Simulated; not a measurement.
# Mn2TaOs3, PBE: a self-consistent calculation at fixed positions

Program: an electronic-structure code (development build), plane waves with its own PAW datasets. The cell is a known structure type with other elements put in, at an estimated volume. It was generated, and needn't be a real material.

## Input

Lengths are in Å, energies in eV and positions fractional. Keys for the starting density, mixing and convergence are left out.

```yaml
crystal:
  lattice:
    - [2.849802, 4.936, 0.0]
    - [-2.849802, 4.936, 0.0]
    - [0.0, 0.0, 3.832585]
  atoms:
    - { symbol: Mn, position: [0.3333, 0.3334, 0.5] }
    - { symbol: Mn, position: [0.6666, 0.6667, 0.5] }
    - { symbol: Ta, position: [0.0, 0.0, 0.0] }
    - { symbol: Os, position: [0.5, 0.5, 0.0] }
    - { symbol: Os, position: [0.5, 0.0, 0.0] }
    - { symbol: Os, position: [0.0, 0.5, 0.0] }
kpoints:
  mp_grid: { grid: [4, 4, 5], shift: [0.0, 0.0, 0.0] }
magnetization:
  spin_polarized: false
scf:
  occupations: { method: fermi_dirac }
  lower_state_search: "off"
hamiltonian:
  pseudopotentials: { kind: paw }
  xc: pbe
basis:
  ecutwfc: 420
```

## Result

- Free energy: -51878.3274 eV per cell, -8646.3879 eV per atom (its zero depends on the PAW datasets)
- Energy extrapolated to zero smearing: -51878.1197 eV per cell
- Valence electrons: 91
- k-points at the start of the run: 21
- Spin: not polarised

Electrons near each atom are the smooth valence density's integral over a sphere (radii in Å: Mn 1.40, Ta 1.40, Os 1.40). The spheres may overlap, only waves up to 11 Å⁻¹ are summed, and the values aren't ionic charges.

| Atom | Electrons |
|---|---|
| Mn 1 | 14.80 |
| Mn 2 | 14.80 |
| Ta 3 | 10.85 |
| Os 4 | 14.92 |
| Os 5 | 14.92 |
| Os 6 | 14.92 |

Long-wave Fourier components of the smooth valence density, as its integral over the cell times exp(-iG·r), in electrons:

| h k l | d, Å | Re | Im |
|---|---|---|---|
| 0 1 0 | 4.936 | -15.9 | 0.00 |
| 1 0 0 | 4.936 | -15.9 | 0.00 |
| 1 1 0 | 4.936 | -15.9 | 0.00 |
| 0 0 1 | 3.833 | 18.0 | 0.00 |
| 0 1 1 | 3.027 | 7.84 | 0.00 |
| 0 1 -1 | 3.027 | 7.84 | 0.00 |
| 1 0 1 | 3.027 | 7.84 | 0.00 |
| 1 0 -1 | 3.027 | 7.84 | 0.00 |
| 1 1 1 | 3.027 | 7.84 | 0.00 |
| 1 1 -1 | 3.027 | 7.84 | 0.00 |
| 1 -1 0 | 2.850 | 17.4 | 0.01 |
| 1 2 0 | 2.850 | 17.4 | -0.01 |
| 2 1 0 | 2.850 | 17.4 | 0.01 |
| 0 2 0 | 2.468 | 17.2 | 0.01 |

This state isn't known to be the ground state.
